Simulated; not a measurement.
# Cs4Si2As4, PBE: a self-consistent calculation at fixed positions

Program: an electronic-structure code (development build), plane waves with its own PAW datasets. The cell is strained, with displaced atoms. It was generated, and needn't be a real material.

## Input

Lengths are in Å, energies in eV and positions fractional. Keys for the starting density, mixing and convergence are left out.

```yaml
crystal:
  lattice:
    - [0.070686, -0.162206, 6.896562]
    - [7.170295, -3.787664, 3.623335]
    - [7.147841, 3.87956, -3.464513]
  atoms:
    - { symbol: Cs, position: [0.396943, 0.998946, 0.696405] }
    - { symbol: Cs, position: [0.642281, 0.00688, 0.270725] }
    - { symbol: Cs, position: [0.143313, 0.738325, 0.015932] }
    - { symbol: Cs, position: [0.85357, 0.296894, 0.007475] }
    - { symbol: Si, position: [0.26038, 0.482187, 0.484227] }
    - { symbol: Si, position: [0.744451, 0.50977, 0.492162] }
    - { symbol: As, position: [0.329147, 0.741756, 0.425088] }
    - { symbol: As, position: [0.735396, 0.223024, 0.611638] }
    - { symbol: As, position: [0.141608, 0.435644, 0.758562] }
    - { symbol: As, position: [0.867149, 0.538897, 0.274775] }
kpoints:
  mp_grid: { grid: [4, 3, 3], shift: [0.0, 0.0, 0.0] }
magnetization:
  spin_polarized: false
scf:
  occupations: { method: fermi_dirac }
  lower_state_search: "off"
hamiltonian:
  pseudopotentials: { kind: paw }
  xc: pbe
basis:
  ecutwfc: 420
```

## Result

- Free energy: -43382.8127 eV per cell, -4338.2813 eV per atom (its zero depends on the PAW datasets)
- Energy extrapolated to zero smearing: -43382.8096 eV per cell
- Valence electrons: 104
- k-points at the start of the run: 19
- Spin: not polarised

Electrons near each atom are the smooth valence density's integral over a sphere (radii in Å: Cs 1.40, Si 1.40, As 1.40). The spheres may overlap, only waves up to 11 Å⁻¹ are summed, and the values aren't ionic charges.

| Atom | Electrons |
|---|---|
| Cs 1 | 6.69 |
| Cs 2 | 6.69 |
| Cs 3 | 6.71 |
| Cs 4 | 6.70 |
| Si 5 | 3.22 |
| Si 6 | 3.41 |
| As 7 | 14.11 |
| As 8 | 14.04 |
| As 9 | 13.96 |
| As 10 | 14.20 |

Long-wave Fourier components of the smooth valence density, as its integral over the cell times exp(-iG·r), in electrons:

| h k l | d, Å | Re | Im |
|---|---|---|---|
| 0 1 1 | 7.157 | 24.7 | 0.35 |
| 0 0 1 | 6.679 | -19.7 | 1.07 |
| 0 1 0 | 6.605 | -19.3 | -2.04 |
| 1 1 0 | 6.261 | 1.47 | -3.10 |
| 1 0 -1 | 6.155 | 1.62 | -1.33 |
| 1 1 -1 | 5.202 | 0.48 | 3.23 |
| 1 0 0 | 4.953 | 8.13 | 2.12 |
| 1 2 0 | 4.222 | 18.9 | 6.22 |
| 1 0 -2 | 4.194 | -22.9 | -5.13 |
| 1 1 1 | 4.121 | -19.3 | 3.88 |
| 0 1 2 | 4.051 | -12.5 | -2.17 |
| 1 -1 -1 | 4.027 | 25.2 | -3.86 |
| 0 2 1 | 4.001 | -8.66 | 3.29 |
| 1 2 1 | 3.963 | 7.88 | 1.32 |

This state isn't known to be the ground state.
